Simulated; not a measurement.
# O2Cl2Ti2, a composed functional: a self-consistent calculation at fixed positions

Program: an electronic-structure code (development build), plane waves with its own PAW datasets. The cell matches entry 1534961 of the Crystallography Open Database, at 0.973 times its volume per atom.

## Input

Lengths are in Å, energies in eV and positions fractional. Keys for the starting density, mixing and convergence are left out.

```yaml
crystal:
  lattice:
    - [3.751832, 0.0, 0.0]
    - [0.0, 3.330667, 0.0]
    - [0.0, 0.0, 7.972395]
  atoms:
    - { symbol: O, position: [0.75, 0.75, 0.9446] }
    - { symbol: O, position: [0.25, 0.25, 0.0554] }
    - { symbol: Cl, position: [0.25, 0.25, 0.66804] }
    - { symbol: Cl, position: [0.75, 0.75, 0.33196] }
    - { symbol: Ti, position: [0.25, 0.75, 0.88068], spin: 1.0 }
    - { symbol: Ti, position: [0.75, 0.25, 0.11932], spin: 1.0 }
kpoints:
  mp_grid: { grid: [5, 5, 3], shift: [0, 0, 0] }
magnetization:
  spin_polarized: true
scf:
  occupations: { method: fermi_dirac }
hamiltonian:
  pseudopotentials: { kind: paw }
  xc: { exchange: pbe, correlation: pbe, exx: { coeff: 0.116 } }
basis:
  ecutwfc: 420
```

## Result

- Free energy: -8302.7319 eV per cell, -1383.7886 eV per atom (its zero depends on the PAW datasets)
- Energy extrapolated to zero smearing: -8302.7302 eV per cell
- Valence electrons: 50
- k-points at the start of the run: 18
- Spin: collinear
- Total spin moment of the cell: about 2.0 μB

Electrons near each atom are the smooth valence density's integral over a sphere (radii in Å: O 0.95, Cl 1.28, Ti 1.40). The spheres may overlap, only waves up to 11 Å⁻¹ are summed, and the values aren't ionic charges. The spin moments are the program's own, from other spheres that don't overlap.

| Atom | Electrons | Spin moment, μB |
|---|---|---|
| O 1 | 5.81 | 0.00 |
| O 2 | 5.81 | 0.00 |
| Cl 3 | 6.30 | 0.01 |
| Cl 4 | 6.30 | 0.01 |
| Ti 5 | 11.41 | 0.67 |
| Ti 6 | 11.41 | 0.67 |

Long-wave Fourier components of the smooth valence density, as its integral over the cell times exp(-iG·r), in electrons:

| h k l | d, Å | Re | Im |
|---|---|---|---|
| 0 0 1 | 7.972 | 20.5 | 0.00 |
| 0 0 2 | 3.986 | 4.20 | 0.00 |
| 1 0 1 | 3.395 | 14.7 | 0.00 |
| 1 0 -1 | 3.395 | -14.7 | 0.00 |
| 0 1 1 | 3.073 | -6.70 | 0.00 |
| 0 1 -1 | 3.073 | 6.70 | 0.00 |
| 1 0 2 | 2.732 | 2.90 | 0.00 |
| 1 0 -2 | 2.732 | -2.90 | 0.00 |
| 0 0 3 | 2.658 | 1.80 | 0.00 |
| 0 1 2 | 2.556 | -22.2 | 0.00 |
| 0 1 -2 | 2.556 | 22.2 | 0.00 |
| 1 1 0 | 2.491 | -0.53 | 0.00 |
| 1 -1 0 | 2.491 | 0.53 | 0.00 |
| 1 1 1 | 2.377 | 3.82 | 0.00 |

This state isn't known to be the ground state.
